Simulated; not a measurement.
# Ba2Ir, a composed functional: a self-consistent calculation at fixed positions

Program: an electronic-structure code (development build), plane waves with its own PAW datasets. The cell is a known structure type with other elements put in, at an estimated volume. It was generated, and needn't be a real material.

## Input

Lengths are in Å, energies in eV and positions fractional. Keys for the starting density, mixing and convergence are left out.

```yaml
crystal:
  lattice:
    - [2.07019751, 3.58567963, 0.0]
    - [-2.07019751, 3.58567963, 0.0]
    - [0.0, -2.39045376, 7.68166954]
  atoms:
    - { symbol: Ba, position: [0.26647, 0.26647, 0.79941] }
    - { symbol: Ba, position: [0.73353, 0.73353, 0.20059] }
    - { symbol: Ir, position: [0.0, 0.0, 0.0] }
kpoints:
  mp_grid: { grid: [5, 5, 3], shift: [0.5, 0.5, 0.5] }
magnetization:
  spin_polarized: false
scf:
  occupations: { method: fermi_dirac }
  lower_state_search: "off"
hamiltonian:
  pseudopotentials: { kind: paw }
  xc:
    exchange: { pbe: { weight: 1.0, kappa: 1.118, mu: 0.2734 } }
    correlation: pbesol
basis:
  ecutwfc: 420
```

## Result

- Free energy: -24082.9028 eV per cell, -8027.6343 eV per atom (its zero depends on the PAW datasets)
- Energy extrapolated to zero smearing: -24082.8771 eV per cell
- Valence electrons: 37
- k-points at the start of the run: 24
- Spin: not polarised

Electrons near each atom are the smooth valence density's integral over a sphere (radii in Å: Ba 1.40, Ir 1.40). The spheres may overlap, only waves up to 11 Å⁻¹ are summed, and the values aren't ionic charges.

| Atom | Electrons |
|---|---|
| Ba 1 | 7.59 |
| Ba 2 | 7.59 |
| Ir 3 | 16.28 |

Long-wave Fourier components of the smooth valence density, as its integral over the cell times exp(-iG·r), in electrons:

| h k l | d, Å | Re | Im |
|---|---|---|---|
| 0 0 1 | 7.682 | 20.9 | 0.00 |
| 0 0 2 | 3.841 | 4.13 | 0.00 |
| 0 1 0 | 3.543 | 10.8 | 0.00 |
| 1 0 0 | 3.543 | 10.8 | 0.00 |
| 1 1 -1 | 3.543 | 10.8 | 0.00 |
| 0 1 -1 | 3.424 | 2.96 | 0.00 |
| 1 0 -1 | 3.424 | 2.96 | 0.00 |
| 1 1 0 | 3.424 | 2.97 | 0.00 |
| 0 1 1 | 3.044 | 16.8 | 0.00 |
| 1 0 1 | 3.044 | 16.8 | 0.00 |
| 1 1 -2 | 3.044 | 16.8 | 0.00 |
| 0 1 -2 | 2.830 | 6.47 | 0.00 |
| 1 0 -2 | 2.830 | 6.47 | 0.00 |
| 1 1 1 | 2.830 | 6.47 | 0.00 |

This state isn't known to be the ground state.
